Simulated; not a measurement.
# Y2Cd2Al2, revPBE: a self-consistent calculation at fixed positions

Program: an electronic-structure code (development build), plane waves with its own PAW datasets. The cell is a known structure type with other elements put in, at an estimated volume. It was generated, and needn't be a real material.

## Input

Lengths are in Å, energies in eV and positions fractional. Keys for the starting density, mixing and convergence are left out.

```yaml
crystal:
  lattice:
    - [4.154982, 0.0, 0.0]
    - [2.077491, -5.354781, 0.0]
    - [0.0, 0.0, -5.913443]
  atoms:
    - { symbol: "Y", position: [0.3099, 0.3802, 0.75] }
    - { symbol: "Y", position: [0.6901, 0.6198, 0.25] }
    - { symbol: Cd, position: [0.6058, 0.7884, 0.75] }
    - { symbol: Cd, position: [0.3942, 0.2116, 0.25] }
    - { symbol: Al, position: [0.0, 0.0, 0.0] }
    - { symbol: Al, position: [0.0, 0.0, 0.5] }
kpoints:
  mp_grid: { grid: [5, 4, 3], shift: [0.5, 0.0, 0.5] }
magnetization:
  spin_polarized: false
scf:
  occupations: { method: fermi_dirac }
  lower_state_search: "off"
hamiltonian:
  pseudopotentials: { kind: paw }
  xc: revpbe
basis:
  ecutwfc: 420
```

## Result

- Free energy: -25308.5027 eV per cell, -4218.0838 eV per atom (its zero depends on the PAW datasets)
- Energy extrapolated to zero smearing: -25308.4396 eV per cell
- Valence electrons: 68
- k-points at the start of the run: 22
- Spin: not polarised

Electrons near each atom are the smooth valence density's integral over a sphere (radii in Å: Y 1.40, Cd 1.40, Al 1.40). The spheres may overlap, only waves up to 11 Å⁻¹ are summed, and the values aren't ionic charges.

| Atom | Electrons |
|---|---|
| Y 1 | 8.86 |
| Y 2 | 8.86 |
| Cd 3 | 19.01 |
| Cd 4 | 19.01 |
| Al 5 | 2.05 |
| Al 6 | 2.05 |

Long-wave Fourier components of the smooth valence density, as its integral over the cell times exp(-iG·r), in electrons:

| h k l | d, Å | Re | Im |
|---|---|---|---|
| 0 1 0 | 5.355 | -0.29 | 0.00 |
| 0 1 1 | 3.969 | -21.1 | 0.00 |
| 0 1 -1 | 3.969 | 21.1 | 0.00 |
| 1 0 0 | 3.874 | -27.1 | 0.00 |
| 1 1 0 | 3.874 | -27.1 | 0.00 |
| 1 0 1 | 3.240 | -6.97 | 0.00 |
| 1 0 -1 | 3.240 | 6.97 | 0.00 |
| 1 1 1 | 3.240 | 6.97 | 0.00 |
| 1 1 -1 | 3.240 | -6.97 | 0.00 |
| 0 0 2 | 2.957 | -35.8 | 0.00 |
| 1 2 0 | 2.708 | 19.0 | 0.00 |
| 1 -1 0 | 2.708 | 19.0 | 0.00 |
| 0 2 0 | 2.677 | -20.9 | 0.00 |
| 0 1 2 | 2.588 | 0.97 | 0.00 |

This state isn't known to be the ground state.
